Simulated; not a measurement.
# La2Mn2, PBEsol: a self-consistent calculation at fixed positions

Program: an electronic-structure code (development build), plane waves with its own PAW datasets. The cell is disordered. It was generated, and needn't be a real material.

## Input

Lengths are in Å, energies in eV and positions fractional. Keys for the starting density, mixing and convergence are left out.

```yaml
crystal:
  lattice:
    - [4.770455, 0.000465, -0.28651]
    - [0.539609, 5.331159, -1.184003]
    - [0.473173, -0.640712, 4.118431]
  atoms:
    - { symbol: La, position: [0.107182, 0.615499, 0.485004] }
    - { symbol: La, position: [0.874984, 0.214943, 0.844925] }
    - { symbol: Mn, position: [0.568538, 0.706012, 0.897167] }
    - { symbol: Mn, position: [0.47603, 0.141729, 0.348887] }
kpoints:
  mp_grid: { grid: [4, 4, 5], shift: [0.5, 0.5, 0.0] }
magnetization:
  spin_polarized: false
scf:
  occupations: { method: methfessel_paxton, width: 0.0379 }
  lower_state_search: "off"
hamiltonian:
  pseudopotentials: { kind: paw }
  xc: pbesol
basis:
  ecutwfc: 420
```

## Result

- Free energy: -20055.2621 eV per cell, -5013.8155 eV per atom (its zero depends on the PAW datasets)
- Energy extrapolated to zero smearing: -20055.2619 eV per cell
- Valence electrons: 52
- k-points at the start of the run: 40
- Spin: not polarised

Electrons near each atom are the smooth valence density's integral over a sphere (radii in Å: La 1.40, Mn 1.40). The spheres may overlap, only waves up to 11 Å⁻¹ are summed, and the values aren't ionic charges.

| Atom | Electrons |
|---|---|
| La 1 | 8.40 |
| La 2 | 8.41 |
| Mn 3 | 14.31 |
| Mn 4 | 14.30 |

Long-wave Fourier components of the smooth valence density, as its integral over the cell times exp(-iG·r), in electrons:

| h k l | d, Å | Re | Im |
|---|---|---|---|
| 0 1 0 | 5.093 | 0.71 | 0.07 |
| 1 0 0 | 4.726 | -13.8 | 4.06 |
| 0 0 1 | 3.911 | 0.08 | 1.74 |
| 0 1 -1 | 3.835 | 7.46 | 14.2 |
| 1 1 0 | 3.732 | -6.73 | -1.18 |
| 1 -1 0 | 3.247 | -5.35 | 2.46 |
| 1 0 1 | 3.172 | -10.1 | 14.0 |
| 1 1 -1 | 2.988 | -8.23 | -25.4 |
| 1 -1 1 | 2.967 | -3.58 | 20.3 |
| 1 0 -1 | 2.876 | 3.24 | 3.54 |
| 0 1 1 | 2.674 | -11.7 | 2.16 |
| 0 2 -1 | 2.602 | -3.40 | 9.17 |
| 0 2 0 | 2.546 | -12.1 | -18.0 |
| 1 1 1 | 2.482 | 16.3 | -7.65 |

This state isn't known to be the ground state.
